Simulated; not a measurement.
# Zn8Br16, r2SCAN: a self-consistent calculation at fixed positions

Program: an electronic-structure code (development build), plane waves with its own PAW datasets. The cell is a crystal's, with a point defect. It was generated, and needn't be a real material.

## Input

Lengths are in Å, energies in eV and positions fractional. Keys for the starting density, mixing and convergence are left out.

```yaml
crystal:
  lattice:
    - [5.860559, 3.384387, -0.000439]
    - [-3.906229, 6.76737, -0.001044]
    - [-0.000274, -4.51365, 12.447474]
  atoms:
    - { symbol: Zn, position: [0.026015, 0.010561, 0.019315] }
    - { symbol: Zn, position: [0.019648, 0.988777, 0.496088] }
    - { symbol: Zn, position: [0.972818, 0.524659, 0.979913] }
    - { symbol: Zn, position: [0.993892, 0.4996, 0.497767] }
    - { symbol: Zn, position: [0.524728, 0.269809, 0.009739] }
    - { symbol: Zn, position: [0.490041, 0.244328, 0.499498] }
    - { symbol: Zn, position: [0.492179, 0.739847, 0.99418] }
    - { symbol: Br, position: [0.513945, 0.768402, 0.523259] }
    - { symbol: Br, position: [0.104113, 0.201082, 0.364709] }
    - { symbol: Br, position: [0.128152, 0.205166, 0.885206] }
    - { symbol: Br, position: [0.124173, 0.671047, 0.376842] }
    - { symbol: Br, position: [0.092254, 0.689021, 0.85882] }
    - { symbol: Br, position: [0.616103, 0.44292, 0.375957] }
    - { symbol: Br, position: [0.633296, 0.428251, 0.884246] }
    - { symbol: Zn, position: [0.646113, 0.924256, 0.375388] }
    - { symbol: Br, position: [0.590168, 0.946247, 0.870393] }
    - { symbol: Br, position: [0.390895, 0.074955, 0.140906] }
    - { symbol: Br, position: [0.377033, 0.062802, 0.612437] }
    - { symbol: Br, position: [0.372663, 0.574729, 0.12866] }
    - { symbol: Br, position: [0.370379, 0.571125, 0.618892] }
    - { symbol: Br, position: [0.924765, 0.302926, 0.123026] }
    - { symbol: Br, position: [0.88403, 0.294552, 0.607689] }
    - { symbol: Br, position: [0.896653, 0.804809, 0.145219] }
    - { symbol: Br, position: [0.895044, 0.819008, 0.635752] }
kpoints:
  mp_grid: { grid: [3, 3, 2], shift: [0.5, 0.5, 0.0] }
magnetization:
  spin_polarized: false
scf:
  occupations: { method: fermi_dirac }
  lower_state_search: "off"
hamiltonian:
  pseudopotentials: { kind: paw }
  xc: r2scan
basis:
  ecutwfc: 500
```

## Result

- Free energy: -71303.8198 eV per cell, -2970.9925 eV per atom (its zero depends on the PAW datasets)
- Energy extrapolated to zero smearing: -71303.6978 eV per cell
- Valence electrons: 208
- k-points at the start of the run: 10
- Spin: not polarised

Electrons near each atom are the smooth valence density's integral over a sphere (radii in Å: Zn 1.40, Br 1.40). The spheres may overlap, only waves up to 11 Å⁻¹ are summed, and the values aren't ionic charges.

| Atom | Electrons |
|---|---|
| Zn 1 | 10.82 |
| Zn 2 | 10.87 |
| Zn 3 | 10.95 |
| Zn 4 | 10.87 |
| Zn 5 | 10.79 |
| Zn 6 | 10.82 |
| Zn 7 | 10.71 |
| Br 8 | 6.12 |
| Br 9 | 6.05 |
| Br 10 | 6.04 |
| Br 11 | 6.08 |
| Br 12 | 6.02 |
| Br 13 | 6.01 |
| Br 14 | 6.13 |
| Zn 15 | 10.85 |
| Br 16 | 6.02 |
| Br 17 | 6.03 |
| Br 18 | 6.11 |
| Br 19 | 6.03 |
| Br 20 | 6.09 |
| Br 21 | 6.07 |
| Br 22 | 6.08 |
| Br 23 | 6.02 |
| Br 24 | 6.05 |

Long-wave Fourier components of the smooth valence density, as its integral over the cell times exp(-iG·r), in electrons:

| h k l | d, Å | Re | Im |
|---|---|---|---|
| 0 0 1 | 12.447 | -0.47 | -5.37 |
| 0 1 -1 | 7.456 | -4.94 | 6.98 |
| 0 1 0 | 7.455 | 2.97 | -1.70 |
| 1 0 0 | 6.659 | 5.06 | 2.51 |
| 1 0 -1 | 6.363 | -5.42 | -2.18 |
| 0 0 2 | 6.223 | 78.0 | 4.28 |
| 0 1 -2 | 5.689 | -0.13 | -5.43 |
| 0 1 1 | 5.688 | -7.46 | -2.45 |
| 1 0 1 | 5.479 | -1.03 | -0.76 |
| 1 1 -1 | 5.104 | 4.27 | -11.0 |
| 1 -1 0 | 5.103 | -1.39 | -4.52 |
| 1 0 -2 | 5.015 | 10.7 | 1.76 |
| 1 1 0 | 4.840 | -4.79 | 4.81 |
| 1 -1 1 | 4.839 | 5.23 | -5.65 |

This state isn't known to be the ground state.
